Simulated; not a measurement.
# YPt2SiHf, r2SCAN: a self-consistent calculation at fixed positions

Program: an electronic-structure code (development build), plane waves with its own PAW datasets. The cell is a crystal's, with a point defect. It was generated, and needn't be a real material.

## Input

Lengths are in Å, energies in eV and positions fractional. Keys for the starting density, mixing and convergence are left out.

```yaml
crystal:
  lattice:
    - [0.012946, 4.115368, 0.01772]
    - [4.100941, 0.012946, -0.003288]
    - [2.060795, 2.043395, -4.821721]
  atoms:
    - { symbol: "Y", position: [0.035922, 0.01887, 0.980428] }
    - { symbol: Pt, position: [0.72923, 0.26612, 0.45619] }
    - { symbol: Pt, position: [0.251982, 0.756161, 0.502973] }
    - { symbol: Si, position: [0.348839, 0.392636, 0.240449] }
    - { symbol: Hf, position: [0.628859, 0.629104, 0.755742] }
kpoints:
  mp_grid: { grid: [5, 5, 4], shift: [0.5, 0.5, 0.0] }
magnetization:
  spin_polarized: false
scf:
  occupations: { method: fermi_dirac }
  lower_state_search: "off"
hamiltonian:
  pseudopotentials: { kind: paw }
  xc: r2scan
basis:
  ecutwfc: 500
```

## Result

- Free energy: -45307.2590 eV per cell, -9061.4518 eV per atom (its zero depends on the PAW datasets)
- Energy extrapolated to zero smearing: -45307.2227 eV per cell
- Valence electrons: 77
- k-points at the start of the run: 51
- Spin: not polarised

Electrons near each atom are the smooth valence density's integral over a sphere (radii in Å: Y 1.40, Pt 1.40, Si 1.40, Hf 1.40). The spheres may overlap, only waves up to 11 Å⁻¹ are summed, and the values aren't ionic charges.

| Atom | Electrons |
|---|---|
| Y 1 | 9.02 |
| Pt 2 | 17.62 |
| Pt 3 | 17.66 |
| Si 4 | 4.43 |
| Hf 5 | 24.90 |

Long-wave Fourier components of the smooth valence density, as its integral over the cell times exp(-iG·r), in electrons:

| h k l | d, Å | Re | Im |
|---|---|---|---|
| 0 0 1 | 4.829 | -19.9 | 16.7 |
| 1 0 0 | 3.798 | -10.3 | 11.3 |
| 0 1 1 | 3.777 | -12.6 | -11.9 |
| 1 0 1 | 3.774 | -4.36 | -11.9 |
| 0 1 0 | 3.772 | -9.43 | 12.6 |
| 1 1 1 | 2.914 | 2.29 | -4.92 |
| 1 -1 0 | 2.896 | 2.16 | -2.92 |
| 1 0 -1 | 2.546 | 13.7 | 9.16 |
| 0 1 2 | 2.534 | 19.0 | -9.98 |
| 0 1 -1 | 2.530 | 18.3 | 8.79 |
| 1 0 2 | 2.525 | 7.98 | -13.2 |
| 1 1 0 | 2.500 | 21.0 | -16.1 |
| 1 -1 -1 | 2.491 | 22.2 | -15.5 |
| 1 1 2 | 2.490 | 22.3 | 18.2 |

This state isn't known to be the ground state.
